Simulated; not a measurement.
# GaBaGeH, HSE06 with spin-orbit coupling: a self-consistent calculation at fixed positions

Program: an electronic-structure code (development build), plane waves with its own PAW datasets. The cell matches entry 4124024 of the Crystallography Open Database, at 1.038 times its volume per atom.

## Input

Lengths are in Å, energies in eV and positions fractional. Keys for the starting density, mixing and convergence are left out.

```yaml
crystal:
  lattice:
    - [2.215018, 3.83652, 0.0]
    - [-2.215018, 3.83652, 0.0]
    - [0.0, 0.0, 5.334003]
  atoms:
    - { symbol: Ga, position: [0.6667, 0.6666, 0.5506] }
    - { symbol: Ba, position: [0.0, 0.0, 0.0] }
    - { symbol: Ge, position: [0.3333, 0.3334, 0.4463] }
    - { symbol: H, position: [0.6667, 0.6666, 0.883] }
kpoints:
  mp_grid: { grid: [3, 3, 2], shift: [0, 0, 0] }
magnetization:
  noncollinear: true
  spin_orbit: true
scf:
  occupations: { method: fermi_dirac }
hamiltonian:
  pseudopotentials: { kind: paw_fr }
  xc: hse06
basis:
  ecutwfc: 420
```

## Result

The hybrid ran on the mesh above. Its free energy and density were then corrected to a 5×5×4 mesh, by adding the change that a PBE run showed between the two meshes.

- Free energy: -14048.8115 eV per cell, -3512.2029 eV per atom (its zero depends on the PAW datasets)
- Valence electrons: 38
- k-points at the start of the run: 8
- Spin: spinor wavefunctions, with every site's spin moment under 0.01 μB

Electrons near each atom are the smooth valence density's integral over a sphere (radii in Å: Ga 1.40, Ba 1.40, Ge 1.40, H 0.66). The spheres may overlap, only waves up to 11 Å⁻¹ are summed, and the values aren't ionic charges.

| Atom | Electrons |
|---|---|
| Ga 1 | 12.04 |
| Ba 2 | 7.31 |
| Ge 3 | 12.93 |
| H 4 | 0.68 |

Long-wave Fourier components of the smooth valence density, as its integral over the cell times exp(-iG·r), in electrons:

| h k l | d, Å | Re | Im |
|---|---|---|---|
| 0 0 1 | 5.334 | -14.9 | 0.09 |
| 0 1 0 | 3.837 | -6.14 | -0.02 |
| 1 0 0 | 3.837 | -6.13 | -0.02 |
| 1 1 0 | 3.837 | -6.13 | 0.02 |
| 0 1 1 | 3.115 | 6.60 | 0.92 |
| 0 1 -1 | 3.115 | 18.3 | 1.00 |
| 1 0 1 | 3.115 | 6.59 | 0.92 |
| 1 0 -1 | 3.115 | 18.2 | 1.00 |
| 1 1 1 | 3.115 | 18.2 | -1.00 |
| 1 1 -1 | 3.115 | 6.59 | -0.92 |
| 0 0 2 | 2.667 | 16.5 | 1.22 |
| 1 2 0 | 2.215 | 17.4 | 0.00 |
| 1 -1 0 | 2.215 | 17.4 | 0.00 |
| 2 1 0 | 2.215 | 17.4 | 0.00 |

This state isn't known to be the ground state.
